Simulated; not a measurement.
# NaF11Zr2Pd, PBE: a self-consistent calculation at fixed positions

Program: an electronic-structure code (development build), plane waves with its own PAW datasets. The cell matches entry 1538918 of the Crystallography Open Database, at 1.010 times its volume per atom.

## Input

Lengths are in Å, energies in eV and positions fractional. Keys for the starting density, mixing and convergence are left out.

```yaml
crystal:
  lattice:
    - [5.755028, -1.980479, 4.954464]
    - [-0.800403, 5.709645, 0.0]
    - [-2.181779, -1.980479, 4.954464]
  atoms:
    - { symbol: Na, position: [0.0, 0.0, 0.0] }
    - { symbol: F, position: [0.3479, 0.7396, 0.2608] }
    - { symbol: F, position: [0.6521, 0.2604, 0.7392] }
    - { symbol: F, position: [0.5, 0.5, 0.5] }
    - { symbol: F, position: [0.6985, 0.2033, 0.2204] }
    - { symbol: F, position: [0.3015, 0.7967, 0.7796] }
    - { symbol: Zr, position: [0.2313, 0.4993, 0.5007] }
    - { symbol: Zr, position: [0.7687, 0.5007, 0.4993] }
    - { symbol: Pd, position: [0.5, 0.0, 0.0] }
    - { symbol: F, position: [0.9998, 0.3344, 0.3351] }
    - { symbol: F, position: [0.0002, 0.6656, 0.6649] }
    - { symbol: F, position: [0.3011, 0.2207, 0.2026] }
    - { symbol: F, position: [0.6989, 0.7793, 0.7974] }
    - { symbol: F, position: [0.1098, 0.2662, 0.7336] }
    - { symbol: F, position: [0.8902, 0.7338, 0.2664] }
kpoints:
  mp_grid: { grid: [3, 4, 4], shift: [0.5, 0.5, 0.5] }
magnetization:
  spin_polarized: false
scf:
  occupations: { method: fermi_dirac, width: 0.0298 }
  lower_state_search: "off"
hamiltonian:
  pseudopotentials: { kind: paw }
  xc: pbe
basis:
  ecutwfc: 420
```

## Result

- Free energy: -25734.1982 eV per cell, -1715.6132 eV per atom (its zero depends on the PAW datasets)
- Energy extrapolated to zero smearing: -25734.1732 eV per cell
- Valence electrons: 128
- k-points at the start of the run: 24
- Spin: not polarised

Electrons near each atom are the smooth valence density's integral over a sphere (radii in Å: Na 1.40, F 0.96, Zr 1.40, Pd 1.40). The spheres may overlap, only waves up to 11 Å⁻¹ are summed, and the values aren't ionic charges.

| Atom | Electrons |
|---|---|
| Na 1 | 8.34 |
| F 2 | 6.73 |
| F 3 | 6.73 |
| F 4 | 6.76 |
| F 5 | 6.72 |
| F 6 | 6.72 |
| Zr 7 | 10.46 |
| Zr 8 | 10.46 |
| Pd 9 | 16.94 |
| F 10 | 6.77 |
| F 11 | 6.77 |
| F 12 | 6.72 |
| F 13 | 6.72 |
| F 14 | 6.75 |
| F 15 | 6.75 |

Long-wave Fourier components of the smooth valence density, as its integral over the cell times exp(-iG·r), in electrons:

| h k l | d, Å | Re | Im |
|---|---|---|---|
| 1 0 0 | 7.054 | -4.84 | 0.00 |
| 0 1 0 | 5.302 | -3.84 | 0.00 |
| 0 0 1 | 5.301 | -3.86 | 0.00 |
| 1 -1 0 | 4.955 | -13.6 | 0.00 |
| 1 0 1 | 4.955 | -13.7 | 0.00 |
| 1 -1 1 | 4.562 | -6.72 | 0.00 |
| 0 1 -1 | 4.158 | 55.4 | 0.00 |
| 1 1 0 | 3.763 | -8.28 | 0.00 |
| 1 0 -1 | 3.763 | -8.35 | 0.00 |
| 2 -1 1 | 3.570 | 1.88 | 0.00 |
| 2 0 0 | 3.527 | 3.87 | 0.00 |
| 0 1 1 | 3.441 | 35.6 | 0.00 |
| 2 -1 0 | 3.408 | 38.4 | 0.00 |
| 2 0 1 | 3.408 | 38.3 | 0.00 |

This state isn't known to be the ground state.
